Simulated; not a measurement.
# Sr2SbMnO6, r2SCAN: a self-consistent calculation at fixed positions

Program: an electronic-structure code (development build), plane waves with its own PAW datasets. The cell is disordered. It was generated, and needn't be a real material.

## Input

Lengths are in Å, energies in eV and positions fractional. Keys for the starting density, mixing and convergence are left out.

```yaml
crystal:
  lattice:
    - [5.377529, -0.832359, 0.299202]
    - [0.122422, 5.096741, -0.264139]
    - [-0.862184, 1.329254, 4.894409]
  atoms:
    - { symbol: Sr, position: [0.702331, 0.009569, 0.761097] }
    - { symbol: Sr, position: [0.128058, 0.584222, 0.04019] }
    - { symbol: Sb, position: [0.918354, 0.048129, 0.286809] }
    - { symbol: Mn, position: [0.285744, 0.338346, 0.623455] }
    - { symbol: O, position: [0.726652, 0.661776, 0.194851] }
    - { symbol: O, position: [0.45446, 0.177858, 0.321318] }
    - { symbol: O, position: [0.554291, 0.525716, 0.932192] }
    - { symbol: O, position: [0.391037, 0.016648, 0.062652] }
    - { symbol: O, position: [0.812301, 0.665828, 0.531569] }
    - { symbol: O, position: [0.910827, 0.402455, 0.453177] }
kpoints:
  mp_grid: { grid: [4, 4, 4], shift: [0.0, 0.0, 0.0] }
magnetization:
  spin_polarized: false
scf:
  occupations: { method: fermi_dirac }
  lower_state_search: "off"
hamiltonian:
  pseudopotentials: { kind: paw }
  xc: r2scan
basis:
  ecutwfc: 500
```

## Result

- Free energy: -20908.6089 eV per cell, -2090.8609 eV per atom (its zero depends on the PAW datasets)
- Energy extrapolated to zero smearing: -20908.5334 eV per cell
- Valence electrons: 86
- k-points at the start of the run: 36
- Spin: not polarised

Electrons near each atom are the smooth valence density's integral over a sphere (radii in Å: Sr 1.40, Sb 1.40, Mn 1.40, O 0.95). The spheres may overlap, only waves up to 11 Å⁻¹ are summed, and the values aren't ionic charges.

| Atom | Electrons |
|---|---|
| Sr 1 | 8.30 |
| Sr 2 | 8.15 |
| Sb 3 | 13.28 |
| Mn 4 | 14.15 |
| O 5 | 5.56 |
| O 6 | 5.47 |
| O 7 | 5.54 |
| O 8 | 5.50 |
| O 9 | 5.60 |
| O 10 | 5.64 |

Long-wave Fourier components of the smooth valence density, as the integral over the cell of the density times exp(-iG·r), in electrons:

| h k l | d, Å | Re | Im |
|---|---|---|---|
| 1 0 0 | 5.357 | 1.84 | 5.26 |
| 0 0 1 | 4.993 | -5.39 | -7.46 |
| 0 1 0 | 4.970 | -1.88 | -9.81 |
| 1 0 -1 | 3.914 | -16.0 | 7.02 |
| 0 1 1 | 3.910 | 4.84 | 3.41 |
| 1 -1 0 | 3.848 | 13.8 | 3.75 |
| 1 -1 -1 | 3.476 | -3.08 | -3.67 |
| 1 1 0 | 3.468 | -14.1 | 10.7 |
| 1 0 1 | 3.437 | -0.74 | -11.6 |
| 0 1 -1 | 3.231 | -0.19 | 20.8 |
| 1 1 1 | 2.914 | 1.01 | -8.90 |
| 1 1 -1 | 2.787 | 15.2 | 2.70 |
| 1 -1 1 | 2.747 | -13.1 | 0.77 |
| 2 0 0 | 2.678 | -5.40 | 13.5 |

This state isn't known to be the ground state. Spin polarisation was switched off, and a magnetic state may lie much lower.
